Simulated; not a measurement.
# NaC4O4, PBE: a self-consistent calculation at fixed positions

Program: an electronic-structure code (development build), plane waves with its own PAW datasets. The system is an isolated atom, molecule or cluster in a periodic box.

## Input

Lengths are in Å, energies in eV and positions fractional. Keys for the starting density, mixing and convergence are left out.

```yaml
crystal:
  lattice:
    - [11.597943, 0.0, 0.0]
    - [0.0, 11.597943, 0.0]
    - [0.0, 0.0, 11.597943]
  atoms:
    - { symbol: Na, position: [0.5, 0.5, 0.5] }
    - { symbol: C, position: [0.613429092, 0.613429092, 0.613429092] }
    - { symbol: O, position: [0.670676553, 0.670676553, 0.670676553] }
    - { symbol: C, position: [0.613429092, 0.386570908, 0.386570908] }
    - { symbol: O, position: [0.670676553, 0.329323447, 0.329323447] }
    - { symbol: C, position: [0.386570908, 0.613429092, 0.386570908] }
    - { symbol: O, position: [0.329323447, 0.670676553, 0.329323447] }
    - { symbol: C, position: [0.386570908, 0.386570908, 0.613429092] }
    - { symbol: O, position: [0.329323447, 0.329323447, 0.670676553] }
kpoints:
  mp_grid: { grid: [1, 1, 1], shift: [0.0, 0.0, 0.0] }
magnetization:
  spin_polarized: false
scf:
  occupations: { method: fermi_dirac }
  lower_state_search: "off"
hamiltonian:
  pseudopotentials: { kind: paw }
  xc: pbe
total_charge: -1
basis:
  ecutwfc: 420
```

## Result

- Free energy: -4754.1411 eV per cell, -528.2379 eV per atom (its zero depends on the PAW datasets)
- Energy extrapolated to zero smearing: -4753.9041 eV per cell
- Valence electrons: 50
- k-points at the start of the run: 1
- Spin: not polarised

Electrons near each atom are the smooth valence density's integral over a sphere (radii in Å: Na 1.40, C 1.06, O 0.95). The spheres may overlap, only waves up to 11 Å⁻¹ are summed, and the values aren't ionic charges.

| Atom | Electrons |
|---|---|
| Na 1 | 8.61 |
| C 2 | 4.73 |
| O 3 | 5.99 |
| C 4 | 4.73 |
| O 5 | 5.99 |
| C 6 | 4.73 |
| O 7 | 5.99 |
| C 8 | 4.73 |
| O 9 | 5.99 |

Long-wave Fourier components of the smooth valence density, as its integral over the cell times exp(-iG·r), in electrons:

| h k l | d, Å | Re | Im |
|---|---|---|---|
| 0 0 1 | 11.598 | -32.0 | 0.00 |
| 0 1 0 | 11.598 | -32.0 | 0.00 |
| 1 0 0 | 11.598 | -32.0 | 0.00 |
| 0 1 1 | 8.201 | 22.4 | 0.00 |
| 0 1 -1 | 8.201 | 22.4 | 0.00 |
| 1 0 1 | 8.201 | 22.4 | 0.00 |
| 1 0 -1 | 8.201 | 22.4 | 0.00 |
| 1 1 0 | 8.201 | 22.4 | 0.00 |
| 1 -1 0 | 8.201 | 22.4 | 0.00 |
| 1 1 1 | 6.696 | -17.0 | -19.4 |
| 1 1 -1 | 6.696 | -17.0 | 19.4 |
| 1 -1 1 | 6.696 | -17.0 | 19.4 |
| 1 -1 -1 | 6.696 | -17.0 | -19.4 |
| 0 0 2 | 5.799 | -2.02 | 0.00 |

This state isn't known to be the ground state.
